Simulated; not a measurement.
# O3PbTi, PBE0: a self-consistent calculation at fixed positions

Program: an electronic-structure code (development build), plane waves with its own PAW datasets. The cell is strained, with displaced atoms. It was generated, and needn't be a real material.

## Input

Lengths are in Å, energies in eV and positions fractional. Keys for the starting density, mixing and convergence are left out.

```yaml
crystal:
  lattice:
    - [4.04495863, 0.02697281, -0.04654916]
    - [0.02697281, 3.96443586, -0.02502008]
    - [-0.04930235, -0.02649992, 4.09070602]
  atoms:
    - { symbol: O, position: [0.52088839, 0.01962986, 0.60629559] }
    - { symbol: O, position: [0.00261867, 0.49640581, 0.62747975] }
    - { symbol: O, position: [0.51302995, 0.49939573, 0.1512835] }
    - { symbol: Pb, position: [0.00147057, 0.02553873, 0.99176326] }
    - { symbol: Ti, position: [0.49605697, 0.51096715, 0.53725792] }
kpoints:
  mp_grid: { grid: [3, 3, 3], shift: [0, 0, 0] }
magnetization:
  spin_polarized: false
scf:
  occupations: { method: methfessel_paxton, width: 0.0298 }
hamiltonian:
  pseudopotentials: { kind: paw }
  xc: pbe0
basis:
  ecutwfc: 420
```

## Result

The hybrid ran on the mesh above. Its free energy and density were then corrected to a 5×5×5 mesh, by adding the change that a PBE run showed between the two meshes.

- Free energy: -16111.8554 eV per cell, -3222.3711 eV per atom (its zero depends on the PAW datasets)
- Valence electrons: 44
- k-points at the start of the run: 14
- Spin: not polarised

Electrons near each atom are the smooth valence density's integral over a sphere (radii in Å: O 0.95, Pb 1.40, Ti 1.40). The spheres may overlap, only waves up to 11 Å⁻¹ are summed, and the values aren't ionic charges.

| Atom | Electrons |
|---|---|
| O 1 | 5.73 |
| O 2 | 5.71 |
| O 3 | 5.89 |
| Pb 4 | 11.80 |
| Ti 5 | 12.47 |

Long-wave Fourier components of the smooth valence density, as the integral over the cell of the density times exp(-iG·r), in electrons:

| h k l | d, Å | Re | Im |
|---|---|---|---|
| 0 0 1 | 4.090 | -3.68 | 5.20 |
| 1 0 0 | 4.044 | -4.25 | 0.71 |
| 0 1 0 | 3.964 | -4.44 | -1.68 |
| 1 0 -1 | 2.910 | 11.8 | -2.92 |
| 0 1 -1 | 2.864 | 10.4 | -2.96 |
| 1 1 0 | 2.850 | 9.50 | -0.74 |
| 1 0 1 | 2.842 | 11.6 | 2.64 |
| 0 1 1 | 2.829 | 11.0 | 0.78 |
| 1 -1 0 | 2.812 | 9.25 | 1.49 |
| 1 1 -1 | 2.367 | 8.23 | 4.82 |
| 1 -1 -1 | 2.325 | 8.00 | 6.36 |
| 1 1 1 | 2.311 | 6.57 | -7.79 |
| 1 -1 1 | 2.309 | 6.84 | -6.33 |
| 0 0 2 | 2.045 | 8.33 | -10.9 |

This state isn't known to be the ground state.
